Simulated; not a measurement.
# Er4H4Sn4Ce4, PBE: a self-consistent calculation at fixed positions

Program: an electronic-structure code (development build), plane waves with its own PAW datasets. The cell is disordered. It was generated, and needn't be a real material.

## Input

Lengths are in Å, energies in eV and positions fractional. Keys for the starting density, mixing and convergence are left out.

```yaml
crystal:
  lattice:
    - [6.305402, -0.476301, -0.619763]
    - [0.637087, 7.455457, 0.378859]
    - [-0.787266, -1.252803, 7.543222]
  atoms:
    - { symbol: Er, position: [0.468824, 0.82984, 0.189404] }
    - { symbol: Er, position: [0.960231, 0.925092, 0.278069] }
    - { symbol: Er, position: [0.982199, 0.509466, 0.941457] }
    - { symbol: Er, position: [0.229891, 0.133974, 0.711863] }
    - { symbol: H, position: [0.30149, 0.366733, 0.28728] }
    - { symbol: H, position: [0.670621, 0.067354, 0.14021] }
    - { symbol: H, position: [0.396378, 0.370422, 0.582244] }
    - { symbol: H, position: [0.500546, 0.372792, 0.74821] }
    - { symbol: Sn, position: [0.578271, 0.645326, 0.792075] }
    - { symbol: Sn, position: [0.423249, 0.163462, 0.404452] }
    - { symbol: Sn, position: [0.110273, 0.200313, 0.11229] }
    - { symbol: Sn, position: [0.095432, 0.881034, 0.92932] }
    - { symbol: Ce, position: [0.74063, 0.955687, 0.636709] }
    - { symbol: Ce, position: [0.842418, 0.35799, 0.487999] }
    - { symbol: Ce, position: [0.491577, 0.400772, 0.055585] }
    - { symbol: Ce, position: [0.251042, 0.629814, 0.469409] }
kpoints:
  mp_grid: { grid: [3, 3, 3], shift: [0.5, 0.0, 0.0] }
magnetization:
  spin_polarized: false
scf:
  occupations: { method: fermi_dirac }
  lower_state_search: "off"
hamiltonian:
  pseudopotentials: { kind: paw }
  xc: pbe
basis:
  ecutwfc: 420
```

## Result

- Free energy: -98803.5701 eV per cell, -6175.2231 eV per atom (its zero depends on the PAW datasets)
- Energy extrapolated to zero smearing: -98802.1853 eV per cell
- Valence electrons: 196
- k-points at the start of the run: 14
- Spin: not polarised

Electrons near each atom are the smooth valence density's integral over a sphere (radii in Å: Er 1.40, H 0.66, Sn 1.40, Ce 1.40). The spheres may overlap, only waves up to 11 Å⁻¹ are summed, and the values aren't ionic charges.

| Atom | Electrons |
|---|---|
| Er 1 | 20.16 |
| Er 2 | 20.18 |
| Er 3 | 20.14 |
| Er 4 | 20.15 |
| H 5 | 0.69 |
| H 6 | 0.61 |
| H 7 | 0.64 |
| H 8 | 0.62 |
| Sn 9 | 12.48 |
| Sn 10 | 12.60 |
| Sn 11 | 12.63 |
| Sn 12 | 12.59 |
| Ce 13 | 9.46 |
| Ce 14 | 9.40 |
| Ce 15 | 9.46 |
| Ce 16 | 9.43 |

Long-wave Fourier components of the smooth valence density, as its integral over the cell times exp(-iG·r), in electrons:

| h k l | d, Å | Re | Im |
|---|---|---|---|
| 0 0 1 | 7.497 | 14.5 | -8.18 |
| 0 1 0 | 7.436 | 20.3 | 2.81 |
| 1 0 0 | 6.243 | 12.4 | -24.0 |
| 0 1 -1 | 5.636 | -25.7 | 32.4 |
| 1 0 -1 | 5.307 | 15.3 | -9.21 |
| 0 1 1 | 4.983 | -6.48 | -6.15 |
| 1 -1 0 | 4.824 | 20.8 | -6.40 |
| 1 1 0 | 4.739 | -10.6 | -20.4 |
| 1 1 -1 | 4.473 | -16.7 | -1.92 |
| 1 0 1 | 4.411 | 17.0 | -0.51 |
| 1 -1 -1 | 4.181 | -12.4 | -9.65 |
| 1 -1 1 | 3.943 | 12.7 | 5.97 |
| 0 0 2 | 3.749 | -12.3 | 1.57 |
| 0 2 0 | 3.718 | 7.27 | 5.59 |

This state isn't known to be the ground state.
